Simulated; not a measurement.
# Er4O8Na4, PBEsol: a self-consistent calculation at fixed positions

Program: an electronic-structure code (development build), plane waves with its own PAW datasets. The cell is a slab in vacuum. It was generated, and needn't be a real material.

## Input

Lengths are in Å, energies in eV and positions fractional. Keys for the starting density, mixing and convergence are left out.

```yaml
crystal:
  lattice:
    - [6.011657, 0.0, 0.0]
    - [1.920429, -7.362459, 0.0]
    - [0.0, 0.0, 21.7706727]
  atoms:
    - { symbol: Er, position: [0.732171, 0.58351, 0.3904335] }
    - { symbol: Er, position: [0.77423, 0.088793, 0.60595306] }
    - { symbol: O, position: [0.183975, 0.099897, 0.40006006] }
    - { symbol: O, position: [0.008988, 0.916375, 0.53344134] }
    - { symbol: O, position: [0.238673, 0.608139, 0.6095665] }
    - { symbol: O, position: [0.489133, 0.757555, 0.48881511] }
    - { symbol: Na, position: [0.573199, 0.068944, 0.46249249] }
    - { symbol: Na, position: [0.94306, 0.645621, 0.54776233] }
    - { symbol: O, position: [0.0704, 0.506763, 0.4403468] }
    - { symbol: O, position: [0.835469, 0.326753, 0.58829583] }
    - { symbol: O, position: [0.410999, 0.124818, 0.56067072] }
    - { symbol: O, position: [0.68002, 0.35242, 0.42388067] }
    - { symbol: Er, position: [0.357475, 0.872761, 0.5725726] }
    - { symbol: Er, position: [0.192416, 0.818093, 0.43189708] }
    - { symbol: Na, position: [0.452002, 0.447397, 0.51668375] }
    - { symbol: Na, position: [0.080749, 0.236511, 0.47950008] }
kpoints:
  mp_grid: { grid: [3, 3, 1], shift: [0.5, 0.5, 0.0] }
magnetization:
  spin_polarized: false
scf:
  occupations: { method: fermi_dirac }
  lower_state_search: "off"
hamiltonian:
  pseudopotentials: { kind: paw }
  xc: pbesol
efield:
  axis: 3
  dipole_correction: true
basis:
  ecutwfc: 420
```

## Result

- Free energy: -58284.2690 eV per cell, -3642.7668 eV per atom (its zero depends on the PAW datasets)
- Energy extrapolated to zero smearing: -58283.0327 eV per cell
- Valence electrons: 172
- k-points at the start of the run: 5
- Spin: not polarised

Electrons near each atom are the smooth valence density's integral over a sphere (radii in Å: Er 1.40, O 0.95, Na 1.40). The spheres may overlap, only waves up to 11 Å⁻¹ are summed, and the values aren't ionic charges.

| Atom | Electrons |
|---|---|
| Er 1 | 20.22 |
| Er 2 | 20.26 |
| O 3 | 5.46 |
| O 4 | 5.60 |
| O 5 | 5.38 |
| O 6 | 5.65 |
| Na 7 | 8.29 |
| Na 8 | 8.43 |
| O 9 | 5.49 |
| O 10 | 5.53 |
| O 11 | 5.60 |
| O 12 | 5.54 |
| Er 13 | 20.35 |
| Er 14 | 20.09 |
| Na 15 | 8.28 |
| Na 16 | 8.57 |

Long-wave Fourier components of the smooth valence density, as the integral over the cell of the density times exp(-iG·r), in electrons:

| h k l | d, Å | Re | Im |
|---|---|---|---|
| 0 0 1 | 21.771 | -151 | 2.08 |
| 0 0 2 | 10.885 | 96.8 | -3.39 |
| 0 1 0 | 7.362 | 14.5 | 18.9 |
| 0 0 3 | 7.257 | -30.3 | 3.40 |
| 0 1 1 | 6.974 | -5.77 | 1.63 |
| 0 1 -1 | 6.974 | -21.4 | -35.5 |
| 0 1 2 | 6.098 | -0.65 | -17.3 |
| 0 1 -2 | 6.098 | 22.2 | 40.7 |
| 1 0 0 | 5.817 | -1.05 | -2.37 |
| 1 0 1 | 5.620 | 1.46 | 2.93 |
| 1 0 -1 | 5.620 | 1.66 | 9.33 |
| 0 0 4 | 5.443 | -25.2 | -2.06 |
| 1 1 0 | 5.255 | 22.2 | -20.9 |
| 0 1 3 | 5.168 | 2.77 | 22.5 |

This state isn't known to be the ground state. Spin polarisation was switched off, and a magnetic state may lie much lower.
